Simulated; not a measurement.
# Pb2CoTeO6, PBE: a self-consistent calculation at fixed positions

Program: an electronic-structure code (development build), plane waves with its own PAW datasets. The cell is strained, with displaced atoms. It was generated, and needn't be a real material.

## Input

Lengths are in Å, energies in eV and positions fractional. Keys for the starting density, mixing and convergence are left out.

```yaml
crystal:
  lattice:
    - [-2.820683, 2.800733, 4.001631]
    - [2.806302, -2.766887, 3.967519]
    - [2.848993, 2.795198, -3.977691]
  atoms:
    - { symbol: Pb, position: [0.241746, 0.736325, 0.524454] }
    - { symbol: Pb, position: [0.763367, 0.239604, 0.498746] }
    - { symbol: Co, position: [0.968512, 0.029907, 0.985376] }
    - { symbol: Te, position: [0.572361, 0.490067, 0.017912] }
    - { symbol: O, position: [0.257756, 0.267168, 0.527139] }
    - { symbol: O, position: [0.280241, 0.720746, 0.002581] }
    - { symbol: O, position: [0.747655, 0.740686, 0.527063] }
    - { symbol: O, position: [0.740042, 0.230476, 0.952217] }
    - { symbol: O, position: [0.25905, 0.244053, 0.027447] }
    - { symbol: O, position: [0.723594, 0.743145, 4.1e-05] }
kpoints:
  mp_grid: { grid: [4, 4, 5], shift: [0.5, 0.5, 0.0] }
magnetization:
  spin_polarized: false
scf:
  occupations: { method: fermi_dirac }
  lower_state_search: "off"
hamiltonian:
  pseudopotentials: { kind: paw }
  xc: pbe
basis:
  ecutwfc: 420
```

## Result

- Free energy: -39313.7652 eV per cell, -3931.3765 eV per atom (its zero depends on the PAW datasets)
- Energy extrapolated to zero smearing: -39313.6911 eV per cell
- Valence electrons: 97
- k-points at the start of the run: 40
- Spin: not polarised

Electrons near each atom are the smooth valence density's integral over a sphere (radii in Å: Pb 1.40, Co 1.39, Te 1.40, O 0.95). The spheres may overlap, only waves up to 11 Å⁻¹ are summed, and the values aren't ionic charges.

| Atom | Electrons |
|---|---|
| Pb 1 | 11.79 |
| Pb 2 | 11.79 |
| Co 3 | 17.56 |
| Te 4 | 15.69 |
| O 5 | 5.66 |
| O 6 | 5.59 |
| O 7 | 5.66 |
| O 8 | 6.02 |
| O 9 | 5.60 |
| O 10 | 5.88 |

Long-wave Fourier components of the smooth valence density, as its integral over the cell times exp(-iG·r), in electrons:

| h k l | d, Å | Re | Im |
|---|---|---|---|
| 1 0 -1 | 4.620 | 0.51 | 5.17 |
| 0 1 0 | 4.604 | 0.82 | -3.46 |
| 1 0 0 | 4.598 | 1.97 | 7.91 |
| 0 1 -1 | 4.561 | 3.70 | -5.49 |
| 0 0 1 | 3.998 | 16.4 | 3.64 |
| 1 1 -1 | 3.984 | 16.5 | -7.74 |
| 1 -1 0 | 3.958 | 14.6 | 3.86 |
| 1 -1 -1 | 2.828 | 25.5 | 2.21 |
| 1 1 0 | 2.827 | 25.5 | -2.08 |
| 2 0 -1 | 2.820 | 23.1 | -0.23 |
| 1 1 -2 | 2.817 | 25.5 | -7.25 |
| 1 -1 1 | 2.798 | 23.1 | -0.36 |
| 0 2 -1 | 2.796 | 24.2 | -2.16 |
| 0 1 1 | 2.415 | 3.55 | -0.51 |

This state isn't known to be the ground state.
